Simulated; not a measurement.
# EuC2, a composed functional +U: a self-consistent calculation at fixed positions

Program: an electronic-structure code (development build), plane waves with its own PAW datasets. The cell is a known structure type with other elements put in, then strained and with its atoms displaced. It was generated, and needn't be a real material.

## Input

Lengths are in Å, energies in eV and positions fractional. Keys for the starting density, mixing and convergence are left out.

```yaml
crystal:
  lattice:
    - [-0.106903, 2.591825, 2.724148]
    - [2.699014, -0.077427, 2.694671]
    - [2.753103, 2.616437, -0.131515]
  atoms:
    - { symbol: Eu, position: [0.01467, 0.984079, 0.985155] }
    - { symbol: C, position: [0.246802, 0.239681, 0.242727] }
    - { symbol: C, position: [0.761951, 0.742011, 0.775689] }
kpoints:
  mp_grid: { grid: [6, 6, 6], shift: [0.0, 0.0, 0.0] }
magnetization:
  spin_polarized: false
scf:
  occupations: { method: fermi_dirac }
hamiltonian:
  pseudopotentials: { kind: paw }
  xc: { exchange: rpw86, correlation: vwn5 }
  hubbard:
    projectors: all-electron-ortho-atomic
    sites: [{ species: Eu, l: f, u_eff: 5.44 }]
basis:
  ecutwfc: 420
```

## Result

- Free energy: -9408.7667 eV per cell, -3136.2556 eV per atom (its zero depends on the PAW datasets)
- Energy extrapolated to zero smearing: -9408.7354 eV per cell
- Valence electrons: 25
- k-points at the start of the run: 112
- Spin: not polarised

Electrons near each atom are the smooth valence density's integral over a sphere (radii in Å: Eu 1.40, C 1.06). The spheres may overlap, only waves up to 11 Å⁻¹ are summed, and the values aren't ionic charges.

| Atom | Electrons |
|---|---|
| Eu 1 | 15.18 |
| C 2 | 3.58 |
| C 3 | 3.61 |

Eigenvalues of the Hubbard occupation matrices (for one spin):

- Eu 1 4f: 0.02 0.02 0.03 0.03 0.95 0.99 0.99

Long-wave Fourier components of the smooth valence density, as the integral over the cell of the density times exp(-iG·r), in electrons:

| h k l | d, Å | Re | Im |
|---|---|---|---|
| 0 0 1 | 3.229 | 10.7 | 0.93 |
| 1 0 0 | 3.190 | 10.3 | -0.94 |
| 0 1 0 | 3.153 | 9.99 | 1.01 |
| 1 1 1 | 3.032 | 8.82 | 0.99 |
| 0 1 1 | 2.776 | 4.37 | 1.71 |
| 1 1 0 | 2.770 | 4.52 | -0.06 |
| 1 0 1 | 2.641 | 4.35 | 0.36 |
| 1 0 -1 | 2.021 | 8.18 | -0.99 |
| 0 1 -1 | 1.949 | 7.77 | 0.30 |
| 1 -1 0 | 1.934 | 7.55 | -1.22 |
| 1 2 1 | 1.906 | 7.26 | 1.09 |
| 1 1 2 | 1.893 | 7.16 | 0.82 |
| 2 1 1 | 1.876 | 7.14 | -0.08 |
| 1 1 -1 | 1.706 | 4.16 | -0.33 |

This state isn't known to be the ground state. Spin polarisation was switched off, and a magnetic state may lie much lower.
